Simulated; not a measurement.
# Ba2B4O10Cu2, PBE: a self-consistent calculation at fixed positions

Program: an electronic-structure code (development build), plane waves with its own PAW datasets. The cell is a slab in vacuum. It was generated, and needn't be a real material.

## Input

Lengths are in Å, energies in eV and positions fractional. Keys for the starting density, mixing and convergence are left out.

```yaml
crystal:
  lattice:
    - [6.930928, 0.0, 0.0]
    - [0.625555, 3.947751, 0.0]
    - [0.0, 0.0, 24.74403526]
  atoms:
    - { symbol: Ba, position: [0.354702, 0.951811, 0.4440095] }
    - { symbol: Ba, position: [0.875989, 0.905532, 0.62828634] }
    - { symbol: B, position: [0.038928, 0.592989, 0.37346944] }
    - { symbol: B, position: [0.552258, 0.532884, 0.55474482] }
    - { symbol: B, position: [0.656625, 0.395163, 0.36982336] }
    - { symbol: B, position: [0.195265, 0.339644, 0.55932142] }
    - { symbol: O, position: [0.844053, 0.480491, 0.34667456] }
    - { symbol: O, position: [0.35649, 0.440534, 0.52822545] }
    - { symbol: O, position: [0.145782, 0.773724, 0.34365619] }
    - { symbol: O, position: [0.692024, 0.683683, 0.5188357] }
    - { symbol: O, position: [0.519327, 0.257105, 0.34351713] }
    - { symbol: O, position: [0.04758, 0.18608, 0.52508362] }
    - { symbol: O, position: [0.071076, 0.503264, 0.42018749] }
    - { symbol: O, position: [0.601733, 0.440906, 0.60716234] }
    - { symbol: O, position: [0.653737, 0.420162, 0.42319936] }
    - { symbol: O, position: [0.161009, 0.386602, 0.60414917] }
    - { symbol: Cu, position: [0.862207, 0.440468, 0.47739021] }
    - { symbol: Cu, position: [0.389129, 0.355688, 0.65648287] }
kpoints:
  mp_grid: { grid: [3, 5, 1], shift: [0.0, 0.5, 0.0] }
magnetization:
  spin_polarized: false
scf:
  occupations: { method: fermi_dirac }
  lower_state_search: "off"
hamiltonian:
  pseudopotentials: { kind: paw }
  xc: pbe
efield:
  axis: 3
  dipole_correction: true
basis:
  ecutwfc: 420
```

## Result

- Free energy: -31450.6369 eV per cell, -1747.2576 eV per atom (its zero depends on the PAW datasets)
- Energy extrapolated to zero smearing: -31450.4840 eV per cell
- Valence electrons: 130
- k-points at the start of the run: 8
- Spin: not polarised

Electrons near each atom are the smooth valence density's integral over a sphere (radii in Å: Ba 1.40, B 1.15, O 0.95, Cu 1.40). The spheres may overlap, only waves up to 11 Å⁻¹ are summed, and the values aren't ionic charges.

| Atom | Electrons |
|---|---|
| Ba 1 | 7.33 |
| Ba 2 | 7.31 |
| B 3 | 5.52 |
| B 4 | 4.16 |
| B 5 | 5.23 |
| B 6 | 5.75 |
| O 7 | 5.67 |
| O 8 | 5.83 |
| O 9 | 5.65 |
| O 10 | 5.78 |
| O 11 | 5.65 |
| O 12 | 5.72 |
| O 13 | 5.97 |
| O 14 | 5.83 |
| O 15 | 5.85 |
| O 16 | 6.10 |
| Cu 17 | 19.24 |
| Cu 18 | 18.36 |

Long-wave Fourier components of the smooth valence density, as its integral over the cell times exp(-iG·r), in electrons:

| h k l | d, Å | Re | Im |
|---|---|---|---|
| 0 0 1 | 24.744 | -102 | 3.96 |
| 0 0 2 | 12.372 | 40.9 | -3.70 |
| 0 0 3 | 8.248 | 9.84 | -1.46 |
| 1 0 0 | 6.846 | -0.78 | 2.00 |
| 1 0 1 | 6.598 | 6.63 | -16.8 |
| 1 0 -1 | 6.598 | -13.6 | 6.34 |
| 0 0 4 | 6.186 | -20.2 | 8.52 |
| 1 0 2 | 5.990 | -0.55 | 25.2 |
| 1 0 -2 | 5.990 | 24.5 | -1.96 |
| 1 0 3 | 5.268 | -9.42 | -20.4 |
| 1 0 -3 | 5.268 | -22.9 | -9.34 |
| 0 0 5 | 4.949 | -3.15 | -13.3 |
| 1 0 4 | 4.590 | 12.0 | 7.64 |
| 1 0 -4 | 4.590 | 11.4 | 15.9 |

This state isn't known to be the ground state.
